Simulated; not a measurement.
# Ag3In3Se6, r2SCAN with spin-orbit coupling: a self-consistent calculation at fixed positions

Program: an electronic-structure code (development build), plane waves with its own PAW datasets. The cell is a known structure type with other elements put in, at an estimated volume. It was generated, and needn't be a real material.

## Input

Lengths are in Å, energies in eV and positions fractional. Keys for the starting density, mixing and convergence are left out.

```yaml
crystal:
  lattice:
    - [4.09546, 0.0, 0.0]
    - [-2.04773, 3.546776, 0.0]
    - [0.0, 0.0, 19.272176]
  atoms:
    - { symbol: Ag, position: [0.0, 0.0, 0.0] }
    - { symbol: In, position: [0.0, 0.0, 0.5] }
    - { symbol: Ag, position: [0.33333, 0.66667, 0.672] }
    - { symbol: Ag, position: [0.66667, 0.33333, 0.328] }
    - { symbol: In, position: [0.33333, 0.66667, 0.163] }
    - { symbol: In, position: [0.66667, 0.33333, 0.837] }
    - { symbol: Se, position: [0.0, 0.0, 0.253] }
    - { symbol: Se, position: [0.0, 0.0, 0.747] }
    - { symbol: Se, position: [0.33333, 0.66667, 0.926] }
    - { symbol: Se, position: [0.66667, 0.33333, 0.074] }
    - { symbol: Se, position: [0.33333, 0.66667, 0.406] }
    - { symbol: Se, position: [0.66667, 0.33333, 0.594] }
kpoints:
  mp_grid: { grid: [5, 5, 1], shift: [0.0, 0.0, 0.0] }
magnetization:
  noncollinear: true
  spin_orbit: true
scf:
  occupations: { method: fermi_dirac, width: 0.0374 }
hamiltonian:
  pseudopotentials: { kind: paw_fr }
  xc: r2scan
basis:
  ecutwfc: 500
```

## Result

- Free energy: -72449.0832 eV per cell, -6037.4236 eV per atom (its zero depends on the PAW datasets)
- Energy extrapolated to zero smearing: -72449.0677 eV per cell
- Valence electrons: 192
- k-points at the start of the run: 5
- Spin: spinor wavefunctions, with every site's spin moment under 0.01 μB

Electrons near each atom are the smooth valence density's integral over a sphere (radii in Å: Ag 1.40, In 1.40, Se 1.40). The spheres may overlap, only waves up to 11 Å⁻¹ are summed, and the values aren't ionic charges.

| Atom | Electrons |
|---|---|
| Ag 1 | 17.99 |
| In 2 | 11.16 |
| Ag 3 | 17.94 |
| Ag 4 | 17.94 |
| In 5 | 11.19 |
| In 6 | 11.19 |
| Se 7 | 15.00 |
| Se 8 | 15.00 |
| Se 9 | 15.02 |
| Se 10 | 15.02 |
| Se 11 | 14.96 |
| Se 12 | 14.96 |

Long-wave Fourier components of the smooth valence density, as the integral over the cell of the density times exp(-iG·r), in electrons:

| h k l | d, Å | Re | Im |
|---|---|---|---|
| 0 0 1 | 19.272 | 3.01 | 0.00 |
| 0 0 2 | 9.636 | -1.75 | 0.00 |
| 0 0 3 | 6.424 | 30.4 | 0.00 |
| 0 0 4 | 4.818 | 2.27 | 0.00 |
| 0 0 5 | 3.854 | -0.76 | 0.00 |
| 0 1 1 | 3.488 | -0.12 | 0.00 |
| 0 1 -1 | 3.488 | 13.0 | 0.00 |
| 1 0 1 | 3.488 | 13.0 | 0.00 |
| 1 0 -1 | 3.488 | -0.12 | 0.00 |
| 1 -1 1 | 3.488 | -0.12 | 0.00 |
| 1 -1 -1 | 3.488 | 13.0 | 0.00 |
| 0 1 2 | 3.329 | -4.32 | 0.00 |
| 0 1 -2 | 3.329 | 1.12 | 0.00 |
| 1 0 2 | 3.329 | 1.12 | 0.00 |

This state isn't known to be the ground state.
